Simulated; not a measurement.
# Ge2Yb2Cu2, PBE: a self-consistent calculation at fixed positions

Program: an electronic-structure code (development build), plane waves with its own PAW datasets. The cell is a known structure type with other elements put in, then strained and with its atoms displaced. It was generated, and needn't be a real material.

## Input

Lengths are in Å, energies in eV and positions fractional. Keys for the starting density, mixing and convergence are left out.

```yaml
crystal:
  lattice:
    - [4.101801, 0.008212, 0.026605]
    - [-2.043789, 3.575955, -0.028499]
    - [0.046156, -0.030442, 7.062614]
  atoms:
    - { symbol: Ge, position: [0.266122, 0.626306, 0.771835], spin: 0.0 }
    - { symbol: Ge, position: [0.675134, 0.294371, 0.275544], spin: 0.0 }
    - { symbol: Yb, position: [0.04261, 0.962906, 0.010312], spin: 1.0 }
    - { symbol: Yb, position: [0.961261, 0.954477, 0.489577], spin: 1.0 }
    - { symbol: Cu, position: [0.311072, 0.627848, 0.226951], spin: 1.0 }
    - { symbol: Cu, position: [0.712664, 0.356592, 0.764549], spin: 1.0 }
kpoints:
  mp_grid: { grid: [5, 5, 3], shift: [0.0, 0.0, 0.5] }
magnetization:
  spin_polarized: true
scf:
  occupations: { method: gaussian, width: 0.0722 }
hamiltonian:
  pseudopotentials: { kind: paw }
  xc: pbe
basis:
  ecutwfc: 420
```

## Result

- Free energy: -49431.4725 eV per cell, -8238.5788 eV per atom (its zero depends on the PAW datasets)
- Energy extrapolated to zero smearing: -49431.4641 eV per cell
- Valence electrons: 114
- k-points at the start of the run: 38
- Spin: collinear, with every site's spin moment under 0.01 μB

Electrons near each atom are the smooth valence density's integral over a sphere (radii in Å: Ge 1.40, Yb 1.40, Cu 1.40). The spheres may overlap, only waves up to 11 Å⁻¹ are summed, and the values aren't ionic charges.

| Atom | Electrons |
|---|---|
| Ge 1 | 13.60 |
| Ge 2 | 13.33 |
| Yb 3 | 22.25 |
| Yb 4 | 22.15 |
| Cu 5 | 18.87 |
| Cu 6 | 19.08 |

Long-wave Fourier components of the smooth valence density, as the integral over the cell of the density times exp(-iG·r), in electrons:

| h k l | d, Å | Re | Im |
|---|---|---|---|
| 0 0 1 | 7.062 | 3.95 | -2.73 |
| 0 1 0 | 3.580 | 3.87 | 5.62 |
| 1 0 0 | 3.565 | 19.5 | -0.82 |
| 1 -1 0 | 3.553 | 3.13 | -6.51 |
| 0 0 2 | 3.531 | -14.9 | 4.67 |
| 0 1 -1 | 3.204 | -8.87 | 7.59 |
| 1 -1 1 | 3.194 | 6.75 | -8.73 |
| 1 0 1 | 3.192 | -10.1 | -8.63 |
| 0 1 1 | 3.182 | 3.61 | -3.20 |
| 1 0 -1 | 3.174 | 8.86 | -15.5 |
| 1 -1 -1 | 3.154 | -13.7 | 0.00 |
| 0 1 -2 | 2.525 | 47.6 | 11.7 |
| 1 -1 2 | 2.524 | 56.5 | -13.0 |
| 1 0 2 | 2.518 | 33.4 | -0.84 |

This state isn't known to be the ground state.
